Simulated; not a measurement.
# Pd2H2, PBE: a self-consistent calculation at fixed positions

Program: an electronic-structure code (development build), plane waves with its own PAW datasets. The cell is strained, with displaced atoms. It was generated, and needn't be a real material.

## Input

Lengths are in Å, energies in eV and positions fractional. Keys for the starting density, mixing and convergence are left out.

```yaml
crystal:
  lattice:
    - [-2.052748, 0.093721, 2.108853]
    - [1.993411, 0.019139, 2.049516]
    - [-0.074583, 4.099593, 0.11286]
  atoms:
    - { symbol: Pd, position: [0.032404, 0.999103, 0.000154] }
    - { symbol: Pd, position: [0.514027, 0.520178, 0.479896] }
    - { symbol: H, position: [0.01082, 0.959924, 0.479045] }
    - { symbol: H, position: [0.496966, 0.46577, 0.998102] }
kpoints:
  mp_grid: { grid: [6, 6, 5], shift: [0.5, 0.5, 0.0] }
magnetization:
  spin_polarized: false
scf:
  occupations: { method: fermi_dirac, width: 0.0496 }
hamiltonian:
  pseudopotentials: { kind: paw }
  xc: pbe
basis:
  ecutwfc: 420
```

## Result

- Free energy: -13977.6248 eV per cell, -3494.4062 eV per atom (its zero depends on the PAW datasets)
- Energy extrapolated to zero smearing: -13977.6215 eV per cell
- Valence electrons: 38
- k-points at the start of the run: 90
- Spin: not polarised

Electrons near each atom are the smooth valence density's integral over a sphere (radii in Å: Pd 1.40, H 0.66). The spheres may overlap, only waves up to 11 Å⁻¹ are summed, and the values aren't ionic charges.

| Atom | Electrons |
|---|---|
| Pd 1 | 17.43 |
| Pd 2 | 17.43 |
| H 3 | 0.61 |
| H 4 | 0.61 |

Long-wave Fourier components of the smooth valence density, as the integral over the cell of the density times exp(-iG·r), in electrons:

| h k l | d, Å | Re | Im |
|---|---|---|---|
| 0 0 1 | 4.093 | 0.12 | -1.89 |
| 1 0 0 | 2.937 | -0.20 | -1.37 |
| 0 1 0 | 2.858 | 0.09 | 1.51 |
| 1 0 1 | 2.462 | 18.2 | -1.66 |
| 0 1 1 | 2.357 | 17.5 | -0.27 |
| 0 1 -1 | 2.330 | 17.0 | -2.39 |
| 1 0 -1 | 2.317 | 16.8 | -3.66 |
| 1 1 0 | 2.076 | 16.1 | -3.04 |
| 0 0 2 | 2.046 | 15.8 | 2.01 |
| 1 -1 0 | 2.022 | 15.6 | -1.47 |
| 1 1 1 | 1.893 | -0.10 | -0.78 |
| 1 -1 1 | 1.839 | -0.06 | -2.42 |
| 1 1 -1 | 1.813 | 0.24 | 0.94 |
| 1 -1 -1 | 1.788 | -0.08 | -0.64 |

This state isn't known to be the ground state.
